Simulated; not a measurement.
# ErB2Co3, PBEsol with spin-orbit coupling: a self-consistent calculation at fixed positions

Program: an electronic-structure code (development build), plane waves with its own PAW datasets. The cell is a known structure type with other elements put in, at an estimated volume. It was generated, and needn't be a real material.

## Input

Lengths are in Å, energies in eV and positions fractional. Keys for the starting density, mixing and convergence are left out.

```yaml
crystal:
  lattice:
    - [2.4914639, 4.3153388, 0.0]
    - [-2.4914639, 4.3153388, 0.0]
    - [0.0, 0.0, 3.01411709]
  atoms:
    - { symbol: Er, position: [0.0, 0.0, 0.0], spin: 3, spin_axis: [0.5, 0.86603, 0.0] }
    - { symbol: B, position: [0.3333, 0.3334, 0.0] }
    - { symbol: B, position: [0.6666, 0.6667, 0.0] }
    - { symbol: Co, position: [0.5, 0.5, 0.5], spin: 3, spin_axis: [0.5, 0.86603, 0.0] }
    - { symbol: Co, position: [0.5, 0.0, 0.5], spin: 3, spin_axis: [0.5, 0.86603, 0.0] }
    - { symbol: Co, position: [0.0, 0.5, 0.5], spin: 3, spin_axis: [0.5, 0.86603, 0.0] }
kpoints:
  mp_grid: { grid: [4, 4, 6], shift: [0.0, 0.0, 0.5] }
magnetization:
  noncollinear: true
  spin_orbit: true
scf:
  occupations: { method: fermi_dirac, width: 0.1213 }
hamiltonian:
  pseudopotentials: { kind: paw_fr }
  xc: pbesol
basis:
  ecutwfc: 420
```

## Result

- Free energy: -27575.6048 eV per cell, -4595.9341 eV per atom (its zero depends on the PAW datasets)
- Energy extrapolated to zero smearing: -27575.4090 eV per cell
- Valence electrons: 79
- k-points at the start of the run: 60
- Spin: spinor wavefunctions
- Total spin moment of the cell: about (1.3, 2.3, 0.0) μB

Electrons near each atom are the smooth valence density's integral over a sphere (radii in Å: Er 1.40, B 1.15, Co 1.39). The spheres may overlap, only waves up to 11 Å⁻¹ are summed, and the values aren't ionic charges. The spin moments are the program's own, under a smooth weight round each atom that overlaps its neighbours', so an atom can show some of a neighbour's spin and they needn't add up to the total.

| Atom | Electrons | Spin moment (x, y, z), μB |
|---|---|---|
| Er 1 | 20.04 | 1.18, 2.05, 0.00 |
| B 2 | 3.03 | 0.00, 0.00, 0.00 |
| B 3 | 3.03 | 0.00, 0.00, 0.00 |
| Co 4 | 17.41 | 0.04, 0.06, 0.00 |
| Co 5 | 17.41 | 0.05, 0.09, 0.00 |
| Co 6 | 17.41 | 0.03, 0.06, 0.00 |

Long-wave Fourier components of the smooth valence density, as its integral over the cell times exp(-iG·r), in electrons:

| h k l | d, Å | Re | Im |
|---|---|---|---|
| 0 1 0 | 4.315 | 0.91 | 0.00 |
| 1 0 0 | 4.315 | 0.91 | 0.00 |
| 1 1 0 | 4.315 | 0.91 | 0.00 |
| 0 0 1 | 3.014 | -20.7 | 0.00 |
| 1 -1 0 | 2.491 | 3.07 | 0.00 |
| 1 2 0 | 2.491 | 3.07 | 0.00 |
| 2 1 0 | 2.491 | 3.07 | 0.00 |
| 0 1 1 | 2.471 | 22.8 | 0.00 |
| 0 1 -1 | 2.471 | 22.8 | 0.00 |
| 1 0 1 | 2.471 | 22.8 | 0.00 |
| 1 0 -1 | 2.471 | 22.8 | 0.00 |
| 1 1 1 | 2.471 | 22.8 | 0.00 |
| 1 1 -1 | 2.471 | 22.8 | 0.00 |
| 0 2 0 | 2.158 | 40.7 | 0.00 |

A later search on this cell and these settings reached a state 1.2 meV per atom lower, so the state above isn't the ground state. An open f shell has many self-consistent states, and a run often ends in a higher one.
